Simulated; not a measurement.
# Gd2S4, PBE: a self-consistent calculation at fixed positions

Program: an electronic-structure code (development build), plane waves with its own PAW datasets. The cell is strained, with displaced atoms. It was generated, and needn't be a real material.

## Input

Lengths are in Å, energies in eV and positions fractional. Keys for the starting density, mixing and convergence are left out.

```yaml
crystal:
  lattice:
    - [-0.079286, 3.92562, 4.076242]
    - [4.097064, 0.014451, 3.982504]
    - [4.012944, 3.747762, 0.098571]
  atoms:
    - { symbol: Gd, position: [0.015594, 0.980887, 0.002975] }
    - { symbol: Gd, position: [0.241424, 0.246484, 0.227517] }
    - { symbol: S, position: [0.59652, 0.629371, 0.648471] }
    - { symbol: S, position: [0.147386, 0.659587, 0.573373] }
    - { symbol: S, position: [0.646303, 0.596599, 0.119701] }
    - { symbol: S, position: [0.677732, 0.076879, 0.624461] }
kpoints:
  mp_grid: { grid: [4, 4, 4], shift: [0.0, 0.5, 0.0] }
magnetization:
  spin_polarized: false
scf:
  occupations: { method: fermi_dirac }
  lower_state_search: "off"
hamiltonian:
  pseudopotentials: { kind: paw }
  xc: pbe
basis:
  ecutwfc: 420
```

## Result

- Free energy: -22261.4643 eV per cell, -3710.2440 eV per atom (its zero depends on the PAW datasets)
- Energy extrapolated to zero smearing: -22260.6427 eV per cell
- Valence electrons: 60
- k-points at the start of the run: 32
- Spin: not polarised

Electrons near each atom are the smooth valence density's integral over a sphere (radii in Å: Gd 1.40, S 1.32). The spheres may overlap, only waves up to 11 Å⁻¹ are summed, and the values aren't ionic charges.

| Atom | Electrons |
|---|---|
| Gd 1 | 15.84 |
| Gd 2 | 15.83 |
| S 3 | 5.17 |
| S 4 | 5.21 |
| S 5 | 5.17 |
| S 6 | 5.18 |

Long-wave Fourier components of the smooth valence density, as its integral over the cell times exp(-iG·r), in electrons:

| h k l | d, Å | Re | Im |
|---|---|---|---|
| 1 0 0 | 4.715 | 9.21 | -9.00 |
| 1 1 1 | 4.590 | 4.84 | 7.51 |
| 0 1 0 | 4.562 | 9.04 | -5.01 |
| 0 0 1 | 4.434 | 9.39 | -8.45 |
| 0 1 1 | 4.092 | -2.15 | -1.03 |
| 1 1 0 | 3.976 | 2.29 | -0.91 |
| 1 0 1 | 3.824 | -1.20 | -3.86 |
| 1 2 1 | 2.856 | 19.7 | 3.13 |
| 1 -1 0 | 2.853 | 20.1 | -0.93 |
| 1 0 -1 | 2.848 | 20.1 | -0.17 |
| 2 1 1 | 2.827 | 19.4 | 0.76 |
| 1 1 2 | 2.738 | 18.6 | 3.95 |
| 0 1 -1 | 2.691 | 18.6 | -1.55 |
| 1 -1 -1 | 2.485 | 13.8 | 7.47 |

This state isn't known to be the ground state.
